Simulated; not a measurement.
# Re4Si4, a composed functional: a self-consistent calculation at fixed positions

Program: an electronic-structure code (development build), plane waves with its own PAW datasets. The cell is strained, with displaced atoms. It was generated, and needn't be a real material.

## Input

Lengths are in Å, energies in eV and positions fractional. Keys for the starting density, mixing and convergence are left out.

```yaml
crystal:
  lattice:
    - [4.676917, -0.127138, -0.024244]
    - [-0.127138, 4.667538, 0.053814]
    - [-0.024244, 0.053814, 4.78992]
  atoms:
    - { symbol: Re, position: [0.149666, 0.141175, 0.13617], spin: 2.0 }
    - { symbol: Re, position: [0.341251, 0.857143, 0.605603], spin: 2.0 }
    - { symbol: Re, position: [0.650594, 0.377998, 0.82011], spin: 2.0 }
    - { symbol: Re, position: [0.828841, 0.605546, 0.367583], spin: 2.0 }
    - { symbol: Si, position: [0.882131, 0.818778, 0.819562] }
    - { symbol: Si, position: [0.659665, 0.178717, 0.400978] }
    - { symbol: Si, position: [0.402183, 0.691083, 0.119027] }
    - { symbol: Si, position: [0.160131, 0.329737, 0.653502] }
kpoints:
  mp_grid: { grid: [4, 4, 4], shift: [0.5, 0.0, 0.5] }
magnetization:
  spin_polarized: true
scf:
  occupations: { method: cold, width: 0.1207 }
hamiltonian:
  pseudopotentials: { kind: paw }
  xc:
    exchange: { pbe: { weight: 1.0, kappa: 0.7, mu: 0.1606 } }
    correlation: { pbe: 1.0 }
basis:
  ecutwfc: 420
```

## Result

- Free energy: -45611.9855 eV per cell, -5701.4982 eV per atom (its zero depends on the PAW datasets)
- Energy extrapolated to zero smearing: -45611.9850 eV per cell
- Valence electrons: 76
- k-points at the start of the run: 32
- Spin: collinear, with every site's spin moment under 0.01 μB

Electrons near each atom are the smooth valence density's integral over a sphere (radii in Å: Re 1.40, Si 1.40). The spheres may overlap, only waves up to 11 Å⁻¹ are summed, and the values aren't ionic charges.

| Atom | Electrons |
|---|---|
| Re 1 | 13.96 |
| Re 2 | 14.27 |
| Re 3 | 14.39 |
| Re 4 | 14.40 |
| Si 5 | 4.32 |
| Si 6 | 4.83 |
| Si 7 | 4.11 |
| Si 8 | 4.33 |

Long-wave Fourier components of the smooth valence density, as the integral over the cell of the density times exp(-iG·r), in electrons:

| h k l | d, Å | Re | Im |
|---|---|---|---|
| 0 0 1 | 4.789 | -5.04 | 1.46 |
| 1 0 0 | 4.672 | -0.94 | 0.76 |
| 0 1 0 | 4.662 | -2.94 | -0.70 |
| 1 -1 0 | 3.393 | 0.54 | -18.0 |
| 0 1 1 | 3.378 | 1.30 | -15.2 |
| 1 0 -1 | 3.360 | 3.43 | 10.9 |
| 1 0 1 | 3.329 | 0.74 | -14.0 |
| 0 1 -1 | 3.304 | 0.99 | -11.9 |
| 1 1 0 | 3.214 | 1.29 | -20.7 |
| 1 -1 -1 | 2.799 | 8.72 | 13.0 |
| 1 -1 1 | 2.739 | 11.7 | -8.07 |
| 1 1 1 | 2.680 | 2.33 | 14.4 |
| 1 1 -1 | 2.658 | 7.38 | -10.8 |
| 0 0 2 | 2.394 | -4.08 | -1.26 |

This state isn't known to be the ground state.
